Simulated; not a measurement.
# DyRh2Si2, PBE: a self-consistent calculation at fixed positions

Program: an electronic-structure code (development build), plane waves with its own PAW datasets. The cell is a known structure type with other elements put in, then strained and with its atoms displaced. It was generated, and needn't be a real material.

## Input

Lengths are in Å, energies in eV and positions fractional. Keys for the starting density, mixing and convergence are left out.

```yaml
crystal:
  lattice:
    - [0.06573, 3.883828, 0.00576]
    - [4.044125, 0.06573, 0.117374]
    - [1.910366, 1.967685, -5.002177]
  atoms:
    - { symbol: Dy, position: [0.982978, 0.007281, 0.018794] }
    - { symbol: Rh, position: [0.758516, 0.247303, 0.499977] }
    - { symbol: Rh, position: [0.220829, 0.745647, 0.503772] }
    - { symbol: Si, position: [0.376547, 0.393126, 0.238213] }
    - { symbol: Si, position: [0.613801, 0.625385, 0.743435] }
kpoints:
  mp_grid: { grid: [5, 5, 4], shift: [0.0, 0.0, 0.0] }
magnetization:
  spin_polarized: true
scf:
  occupations: { method: fermi_dirac }
hamiltonian:
  pseudopotentials: { kind: paw }
  xc: pbe
basis:
  ecutwfc: 420
```

## Result

- Free energy: -24687.7516 eV per cell, -4937.5503 eV per atom (its zero depends on the PAW datasets)
- Energy extrapolated to zero smearing: -24687.6568 eV per cell
- Valence electrons: 62
- k-points at the start of the run: 51
- Spin: collinear
- Total spin moment of the cell: about 4.7 μB

Electrons near each atom are the smooth valence density's integral over a sphere (radii in Å: Dy 1.40, Rh 1.40, Si 1.40). The spheres may overlap, only waves up to 11 Å⁻¹ are summed, and the values aren't ionic charges. The spin moments are the program's own, from other spheres that don't overlap.

| Atom | Electrons | Spin moment, μB |
|---|---|---|
| Dy 1 | 17.85 | 4.70 |
| Rh 2 | 16.70 | 0.01 |
| Rh 3 | 16.73 | 0.01 |
| Si 4 | 3.97 | -0.01 |
| Si 5 | 4.10 | 0.00 |

Long-wave Fourier components of the smooth valence density, as its integral over the cell times exp(-iG·r), in electrons:

| h k l | d, Å | Re | Im |
|---|---|---|---|
| 0 0 1 | 5.057 | -12.2 | -1.60 |
| 0 1 0 | 3.826 | 11.7 | -0.52 |
| 0 1 1 | 3.678 | 11.6 | -2.35 |
| 1 0 0 | 3.626 | 14.6 | 1.63 |
| 1 0 1 | 3.623 | 9.26 | -0.50 |
| 1 1 1 | 2.846 | -6.40 | -2.18 |
| 1 -1 0 | 2.753 | -6.46 | 1.09 |
| 0 1 -1 | 2.664 | 12.8 | 0.72 |
| 1 0 -1 | 2.547 | 9.17 | 2.26 |
| 1 0 2 | 2.544 | 13.5 | -1.22 |
| 0 0 2 | 2.529 | 27.5 | -3.15 |
| 1 1 0 | 2.525 | 28.9 | 2.24 |
| 0 1 2 | 2.518 | 11.6 | -2.99 |
| 1 -1 1 | 2.458 | 28.1 | 0.92 |

This state isn't known to be the ground state. An open f shell has many self-consistent states, and a run often ends in a higher one.
